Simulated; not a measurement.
# Te4Se2La2, a composed functional: a self-consistent calculation at fixed positions

Program: an electronic-structure code (development build), plane waves with its own PAW datasets. The cell is strained, with displaced atoms. It was generated, and needn't be a real material.

## Input

Lengths are in Å, energies in eV and positions fractional. Keys for the starting density, mixing and convergence are left out.

```yaml
crystal:
  lattice:
    - [4.31717, -0.091767, 0.129589]
    - [2.429915, -12.431945, 0.222465]
    - [-0.12995, 0.053475, -4.421408]
  atoms:
    - { symbol: Te, position: [0.86528, 0.174602, 0.767061] }
    - { symbol: Te, position: [0.110165, 0.837728, 0.230699] }
    - { symbol: Te, position: [0.481477, 0.842519, 0.751883] }
    - { symbol: Te, position: [0.399986, 0.149328, 0.228182] }
    - { symbol: Se, position: [0.29764, 0.389216, 0.724683] }
    - { symbol: Se, position: [0.6972, 0.610288, 0.317247] }
    - { symbol: La, position: [0.149817, 0.642553, 0.748758] }
    - { symbol: La, position: [0.862045, 0.363438, 0.275966] }
kpoints:
  mp_grid: { grid: [3, 1, 3], shift: [0, 0, 0] }
magnetization:
  spin_polarized: false
scf:
  occupations: { method: gaussian, width: 0.0107 }
hamiltonian:
  pseudopotentials: { kind: paw }
  xc: { exchange: pbe, correlation: pbe, exx: { coeff: 0.257 } }
basis:
  ecutwfc: 420
```

## Result

The hybrid ran on the mesh above. Its free energy and density were then corrected to a 4×2×4 mesh, by adding the change that a PBE run showed between the two meshes.

- Free energy: -51390.9233 eV per cell, -6423.8654 eV per atom (its zero depends on the PAW datasets)
- Valence electrons: 118
- k-points at the start of the run: 5
- Spin: not polarised

Electrons near each atom are the smooth valence density's integral over a sphere (radii in Å: Te 1.40, Se 1.40, La 1.40). The spheres may overlap, only waves up to 11 Å⁻¹ are summed, and the values aren't ionic charges.

| Atom | Electrons |
|---|---|
| Te 1 | 14.08 |
| Te 2 | 14.16 |
| Te 3 | 14.15 |
| Te 4 | 14.05 |
| Se 5 | 15.19 |
| Se 6 | 15.19 |
| La 7 | 8.19 |
| La 8 | 8.19 |

Long-wave Fourier components of the smooth valence density, as the integral over the cell of the density times exp(-iG·r), in electrons:

| h k l | d, Å | Re | Im |
|---|---|---|---|
| 0 1 0 | 12.375 | -4.35 | 0.06 |
| 0 2 0 | 6.188 | -21.6 | 0.71 |
| 0 0 1 | 4.415 | -4.15 | 1.21 |
| 1 1 0 | 4.275 | -1.01 | -6.48 |
| 1 0 0 | 4.215 | -4.69 | -7.43 |
| 0 1 -1 | 4.189 | 1.26 | -0.61 |
| 0 1 1 | 4.128 | 16.3 | -4.28 |
| 0 3 0 | 4.125 | -22.4 | 0.41 |
| 1 2 0 | 3.887 | 19.2 | 2.18 |
| 1 -1 0 | 3.755 | -2.59 | -2.66 |
| 0 2 -1 | 3.633 | 11.5 | 3.95 |
| 0 2 1 | 3.555 | -17.4 | -1.56 |
| 1 3 0 | 3.320 | -13.5 | 7.02 |
| 1 -2 0 | 3.184 | -24.9 | 0.39 |

This state isn't known to be the ground state.
